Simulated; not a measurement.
# KF3Co, PBE with spin-orbit coupling: a self-consistent calculation at fixed positions

Program: an electronic-structure code (development build), plane waves with its own PAW datasets. The cell matches entry 2310428 of the Crystallography Open Database, at 1.008 times its volume per atom.

## Input

Lengths are in Å, energies in eV and positions fractional. Keys for the starting density, mixing and convergence are left out.

```yaml
crystal:
  lattice:
    - [4.081767, 0.0, 0.0]
    - [0.0, 4.081767, 0.0]
    - [0.0, 0.0, 4.081767]
  atoms:
    - { symbol: K, position: [0.0, 0.0, 0.0] }
    - { symbol: F, position: [0.0, 0.5, 0.5] }
    - { symbol: F, position: [0.5, 0.0, 0.5] }
    - { symbol: F, position: [0.5, 0.5, 0.0] }
    - { symbol: Co, position: [0.5, 0.5, 0.5], spin: 3, spin_axis: [0.60286, 0.65552, -0.45482] }
kpoints:
  mp_grid: { grid: [5, 5, 5], shift: [0.5, 0.5, 0.5] }
magnetization:
  noncollinear: true
  spin_orbit: true
scf:
  occupations: { method: gaussian, width: 0.0132 }
hamiltonian:
  pseudopotentials: { kind: paw_fr }
  xc: pbe
basis:
  ecutwfc: 420
```

## Result

- Free energy: -9091.8654 eV per cell, -1818.3731 eV per atom (its zero depends on the PAW datasets)
- Energy extrapolated to zero smearing: -9091.8654 eV per cell
- Valence electrons: 47
- k-points at the start of the run: 63
- Spin: spinor wavefunctions
- Total spin moment of the cell: about (1.8, 1.8, -1.6) μB

Electrons near each atom are the smooth valence density's integral over a sphere (radii in Å: K 1.40, F 0.96, Co 1.39). The spheres may overlap, only waves up to 11 Å⁻¹ are summed, and the values aren't ionic charges. The spin moments are the program's own, under a smooth weight round each atom that overlaps its neighbours', so an atom can show some of a neighbour's spin and they needn't add up to the total.

| Atom | Electrons | Spin moment (x, y, z), μB |
|---|---|---|
| K 1 | 7.82 | 0.00, 0.00, 0.00 |
| F 2 | 6.72 | 0.14, 0.14, -0.12 |
| F 3 | 6.72 | 0.14, 0.14, -0.12 |
| F 4 | 6.72 | 0.14, 0.14, -0.12 |
| Co 5 | 16.47 | 1.54, 1.61, -1.37 |

Long-wave Fourier components of the smooth valence density, as its integral over the cell times exp(-iG·r), in electrons:

| h k l | d, Å | Re | Im |
|---|---|---|---|
| 0 0 1 | 4.082 | -13.9 | 0.00 |
| 0 1 0 | 4.082 | -13.9 | 0.00 |
| 1 0 0 | 4.082 | -13.9 | 0.00 |
| 0 1 1 | 2.886 | 11.6 | 0.00 |
| 0 1 -1 | 2.886 | 11.7 | 0.00 |
| 1 0 1 | 2.886 | 11.6 | 0.00 |
| 1 0 -1 | 2.886 | 11.7 | 0.00 |
| 1 1 0 | 2.886 | 11.7 | 0.00 |
| 1 -1 0 | 2.886 | 11.6 | 0.00 |
| 1 1 1 | 2.357 | 7.02 | 0.00 |
| 1 1 -1 | 2.357 | 6.99 | 0.00 |
| 1 -1 1 | 2.357 | 7.02 | 0.00 |
| 1 -1 -1 | 2.357 | 7.02 | 0.00 |
| 0 0 2 | 2.041 | 25.1 | 0.00 |

This state isn't known to be the ground state.
